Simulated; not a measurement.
# CaF3, r2SCAN: a self-consistent calculation at fixed positions

Program: an electronic-structure code (development build), plane waves with its own PAW datasets. The system is an isolated atom, molecule or cluster in a periodic box.

## Input

Lengths are in Å, energies in eV and positions fractional. Keys for the starting density, mixing and convergence are left out.

```yaml
crystal:
  lattice:
    - [11.713475, 0.0, 0.0]
    - [0.0, 11.713475, 0.0]
    - [0.0, 0.0, 11.713475]
  atoms:
    - { symbol: Ca, position: [0.5, 0.5, 0.5], spin: 1.0 }
    - { symbol: F, position: [0.676742515, 0.5, 0.572608797], spin: 0.0 }
    - { symbol: F, position: [0.411628742, 0.653063508, 0.572608797], spin: 0.0 }
    - { symbol: F, position: [0.411628742, 0.346936492, 0.572608797], spin: 0.0 }
kpoints:
  mp_grid: { grid: [1, 1, 1], shift: [0.0, 0.0, 0.0] }
magnetization:
  spin_polarized: true
scf:
  occupations: { method: fermi_dirac, width: 0.0258 }
hamiltonian:
  pseudopotentials: { kind: paw }
  xc: r2scan
basis:
  ecutwfc: 500
```

## Result

- Free energy: -4250.5127 eV per cell, -1062.6282 eV per atom (its zero depends on the PAW datasets)
- Energy extrapolated to zero smearing: -4250.5089 eV per cell
- Valence electrons: 31
- k-points at the start of the run: 1
- Spin: collinear
- Total spin moment of the cell: about -1.0 μB

Electrons near each atom are the smooth valence density's integral over a sphere (radii in Å: Ca 1.40, F 0.96). The spheres may overlap, only waves up to 11 Å⁻¹ are summed, and the values aren't ionic charges. The spin moments are the program's own, from other spheres that don't overlap.

| Atom | Electrons | Spin moment, μB |
|---|---|---|
| Ca 1 | 8.39 | 0.01 |
| F 2 | 6.56 | -0.33 |
| F 3 | 6.56 | -0.33 |
| F 4 | 6.56 | -0.33 |

Long-wave Fourier components of the smooth valence density, as its integral over the cell times exp(-iG·r), in electrons:

| h k l | d, Å | Re | Im |
|---|---|---|---|
| 0 0 1 | 11.713 | -28.0 | 9.66 |
| 0 1 0 | 11.713 | -24.0 | 0.00 |
| 1 0 0 | 11.713 | -24.0 | -1.15 |
| 0 1 1 | 8.283 | 21.9 | -6.78 |
| 0 1 -1 | 8.283 | 21.9 | 6.78 |
| 1 0 1 | 8.283 | 22.4 | -5.77 |
| 1 0 -1 | 8.283 | 21.4 | 7.80 |
| 1 1 0 | 8.283 | 18.3 | -2.09 |
| 1 -1 0 | 8.283 | 18.3 | -2.09 |
| 1 1 1 | 6.763 | -15.9 | 6.25 |
| 1 1 -1 | 6.763 | -17.7 | -2.57 |
| 1 -1 1 | 6.763 | -15.9 | 6.25 |
| 1 -1 -1 | 6.763 | -17.7 | -2.57 |
| 0 0 2 | 5.857 | 20.3 | -16.2 |

This state isn't known to be the ground state.
